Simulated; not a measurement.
# Sr3Sb4Ho4, PBE: a self-consistent calculation at fixed positions

Program: an electronic-structure code (development build), plane waves with its own PAW datasets. The cell is a known structure type with other elements put in, then strained and with its atoms displaced. It was generated, and needn't be a real material.

## Input

Lengths are in Å, energies in eV and positions fractional. Keys for the starting density, mixing and convergence are left out.

```yaml
crystal:
  lattice:
    - [0.050717, 5.330782, -0.006858]
    - [0.058755, -0.01054, 8.16848]
    - [8.666461, 2.752972, -4.025623]
  atoms:
    - { symbol: Sr, position: [0.544734, 0.958483, 0.982461] }
    - { symbol: Sb, position: [0.026684, 0.28784, 0.978497] }
    - { symbol: Sb, position: [0.984202, 0.687849, 0.007163] }
    - { symbol: Sb, position: [0.335774, 0.21592, 0.432662] }
    - { symbol: Sb, position: [0.742411, 0.73513, 0.566576] }
    - { symbol: Sr, position: [0.365456, 0.655123, 0.272828] }
    - { symbol: Sr, position: [0.630514, 0.380059, 0.731237] }
    - { symbol: Ho, position: [0.825384, 0.342511, 0.338042] }
    - { symbol: Ho, position: [0.145037, 0.991675, 0.625344] }
    - { symbol: Ho, position: [0.796365, 0.970648, 0.37581] }
    - { symbol: Ho, position: [0.217542, 0.620057, 0.631567] }
kpoints:
  mp_grid: { grid: [4, 3, 2], shift: [0.5, 0.0, 0.0] }
magnetization:
  spin_polarized: false
scf:
  occupations: { method: fermi_dirac }
  lower_state_search: "off"
hamiltonian:
  pseudopotentials: { kind: paw }
  xc: pbe
basis:
  ecutwfc: 420
```

## Result

- Free energy: -81845.3193 eV per cell, -7440.4836 eV per atom (its zero depends on the PAW datasets)
- Energy extrapolated to zero smearing: -81843.9471 eV per cell
- Valence electrons: 174
- k-points at the start of the run: 12
- Spin: not polarised

Electrons near each atom are the smooth valence density's integral over a sphere (radii in Å: Sr 1.40, Sb 1.40, Ho 1.40). The spheres may overlap, only waves up to 11 Å⁻¹ are summed, and the values aren't ionic charges.

| Atom | Electrons |
|---|---|
| Sr 1 | 7.95 |
| Sb 2 | 13.05 |
| Sb 3 | 13.07 |
| Sb 4 | 13.28 |
| Sb 5 | 13.30 |
| Sr 6 | 8.03 |
| Sr 7 | 8.01 |
| Ho 8 | 19.03 |
| Ho 9 | 19.04 |
| Ho 10 | 19.04 |
| Ho 11 | 19.08 |

Long-wave Fourier components of the smooth valence density, as its integral over the cell times exp(-iG·r), in electrons:

| h k l | d, Å | Re | Im |
|---|---|---|---|
| 0 0 1 | 8.669 | -42.6 | 0.05 |
| 0 1 0 | 7.430 | 4.04 | 4.62 |
| 0 1 -1 | 7.348 | 5.51 | 0.77 |
| 1 0 1 | 5.122 | 35.1 | 3.45 |
| 1 0 0 | 5.068 | 28.2 | 4.13 |
| 0 1 1 | 4.750 | -28.1 | -5.50 |
| 0 1 -2 | 4.686 | -26.6 | -1.33 |
| 1 -1 1 | 4.469 | -2.83 | 12.6 |
| 1 1 0 | 4.458 | 3.97 | 4.25 |
| 0 0 2 | 4.334 | 23.0 | 2.16 |
| 0 2 -1 | 4.084 | -25.4 | -4.64 |
| 1 1 1 | 4.003 | -14.7 | -1.97 |
| 1 -1 2 | 3.986 | -5.61 | -8.32 |
| 1 -1 0 | 3.959 | -4.20 | 3.85 |

This state isn't known to be the ground state.
